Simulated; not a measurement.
# Sb4La3Pt7, r2SCAN: a self-consistent calculation at fixed positions

Program: an electronic-structure code (development build), plane waves with its own PAW datasets. The cell is a known structure type with other elements put in, then strained and with its atoms displaced. It was generated, and needn't be a real material.

## Input

Lengths are in Å, energies in eV and positions fractional. Keys for the starting density, mixing and convergence are left out.

```yaml
crystal:
  lattice:
    - [-0.107518, 4.457464, 0.105655]
    - [8.446054, -2.434601, -0.115344]
    - [-1.82318, 2.075359, -7.756307]
  atoms:
    - { symbol: Sb, position: [0.342753, 0.123136, 0.382394] }
    - { symbol: Sb, position: [0.66429, 0.882383, 0.597319] }
    - { symbol: La, position: [0.167945, 0.6724, 0.326081] }
    - { symbol: La, position: [0.809841, 0.333251, 0.687438] }
    - { symbol: La, position: [0.521901, 0.99638, 0.022963] }
    - { symbol: Pt, position: [0.157901, 0.066169, 0.699251] }
    - { symbol: Pt, position: [0.804659, 0.934329, 0.284018] }
    - { symbol: Pt, position: [0.329446, 0.581668, 0.841459] }
    - { symbol: Pt, position: [0.673568, 0.395133, 0.141793] }
    - { symbol: Pt, position: [0.023603, 0.7492, 0.722283] }
    - { symbol: Pt, position: [0.961454, 0.294931, 0.298735] }
    - { symbol: Pt, position: [0.526339, 0.531538, 0.506431] }
    - { symbol: Sb, position: [0.135718, 0.309189, 0.952075] }
    - { symbol: Sb, position: [0.812984, 0.650852, 0.014321] }
kpoints:
  mp_grid: { grid: [4, 3, 3], shift: [0.0, 0.0, 0.0] }
magnetization:
  spin_polarized: false
scf:
  occupations: { method: fermi_dirac }
  lower_state_search: "off"
hamiltonian:
  pseudopotentials: { kind: paw }
  xc: r2scan
basis:
  ecutwfc: 500
```

## Result

- Free energy: -132559.0541 eV per cell, -9468.5039 eV per atom (its zero depends on the PAW datasets)
- Energy extrapolated to zero smearing: -132558.9269 eV per cell
- Valence electrons: 219
- k-points at the start of the run: 19
- Spin: not polarised

Electrons near each atom are the smooth valence density's integral over a sphere (radii in Å: Sb 1.40, La 1.40, Pt 1.40). The spheres may overlap, only waves up to 11 Å⁻¹ are summed, and the values aren't ionic charges.

| Atom | Electrons |
|---|---|
| Sb 1 | 13.31 |
| Sb 2 | 13.35 |
| La 3 | 8.27 |
| La 4 | 8.29 |
| La 5 | 8.24 |
| Pt 6 | 17.28 |
| Pt 7 | 17.17 |
| Pt 8 | 17.27 |
| Pt 9 | 17.30 |
| Pt 10 | 17.10 |
| Pt 11 | 17.11 |
| Pt 12 | 16.98 |
| Sb 13 | 13.49 |
| Sb 14 | 13.40 |

Long-wave Fourier components of the smooth valence density, as its integral over the cell times exp(-iG·r), in electrons:

| h k l | d, Å | Re | Im |
|---|---|---|---|
| 0 1 0 | 8.188 | -11.1 | 0.26 |
| 0 0 1 | 7.815 | -7.11 | 2.21 |
| 0 1 -1 | 6.381 | 4.25 | -2.62 |
| 0 1 1 | 5.129 | -45.2 | -5.79 |
| 1 -1 1 | 4.209 | -9.06 | 8.21 |
| 1 0 0 | 4.194 | 11.7 | 8.52 |
| 1 -1 0 | 4.188 | 19.9 | 1.78 |
| 0 2 0 | 4.094 | 5.69 | 0.86 |
| 0 2 -1 | 3.998 | -29.5 | 3.89 |
| 1 0 1 | 3.984 | 37.9 | 6.36 |
| 0 0 2 | 3.908 | -19.2 | 2.52 |
| 0 1 -2 | 3.865 | -27.1 | 8.09 |
| 1 -2 1 | 3.542 | -7.57 | -1.54 |
| 1 0 -1 | 3.462 | -19.6 | -3.35 |

This state isn't known to be the ground state.
